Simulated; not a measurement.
# Y2C4, a composed functional: a self-consistent calculation at fixed positions

Program: an electronic-structure code (development build), plane waves with its own PAW datasets. The cell is disordered. It was generated, and needn't be a real material.

## Input

Lengths are in Å, energies in eV and positions fractional. Keys for the starting density, mixing and convergence are left out.

```yaml
crystal:
  lattice:
    - [4.471462, -0.581, -0.254819]
    - [-0.088278, 3.98047, 0.353817]
    - [-0.06363, -0.208955, 4.985966]
  atoms:
    - { symbol: "Y", position: [0.551385, 0.541258, 0.643283] }
    - { symbol: "Y", position: [0.956919, 0.179122, 0.091026] }
    - { symbol: C, position: [0.607859, 0.608503, 0.144146] }
    - { symbol: C, position: [0.869196, 0.108011, 0.585597] }
    - { symbol: C, position: [0.224462, 0.98041, 0.603806] }
    - { symbol: C, position: [0.415076, 0.953211, 0.963676] }
kpoints:
  mp_grid: { grid: [4, 5, 4], shift: [0.0, 0.0, 0.0] }
magnetization:
  spin_polarized: false
scf:
  occupations: { method: gaussian, width: 0.1125 }
  lower_state_search: "off"
hamiltonian:
  pseudopotentials: { kind: paw }
  xc: { exchange: r2scan, correlation: pbesol }
basis:
  ecutwfc: 500
```

## Result

- Free energy: -8738.2392 eV per cell, -1456.3732 eV per atom (its zero depends on the PAW datasets)
- Energy extrapolated to zero smearing: -8738.2327 eV per cell
- Valence electrons: 38
- k-points at the start of the run: 42
- Spin: not polarised

Electrons near each atom are the smooth valence density's integral over a sphere (radii in Å: Y 1.40, C 1.06). The spheres may overlap, only waves up to 11 Å⁻¹ are summed, and the values aren't ionic charges.

| Atom | Electrons |
|---|---|
| Y 1 | 8.99 |
| Y 2 | 8.89 |
| C 3 | 3.51 |
| C 4 | 3.63 |
| C 5 | 3.54 |
| C 6 | 3.50 |

Long-wave Fourier components of the smooth valence density, as its integral over the cell times exp(-iG·r), in electrons:

| h k l | d, Å | Re | Im |
|---|---|---|---|
| 0 0 1 | 4.977 | 1.50 | 3.70 |
| 1 0 0 | 4.454 | -2.54 | 4.13 |
| 0 1 0 | 3.946 | 2.09 | -3.21 |
| 1 0 -1 | 3.417 | 1.56 | 5.54 |
| 1 0 1 | 3.229 | 4.30 | -4.69 |
| 1 -1 0 | 3.206 | 6.91 | 4.55 |
| 0 1 1 | 3.151 | 0.77 | -3.44 |
| 0 1 -1 | 3.037 | 4.75 | -1.33 |
| 1 -1 -1 | 2.788 | -5.96 | 2.12 |
| 1 1 0 | 2.753 | 8.92 | -11.5 |
| 1 -1 1 | 2.611 | 0.03 | 4.20 |
| 0 0 2 | 2.489 | 3.40 | -12.0 |
| 1 1 -1 | 2.418 | -2.51 | -4.20 |
| 1 1 1 | 2.400 | -2.73 | -0.45 |

This state isn't known to be the ground state.
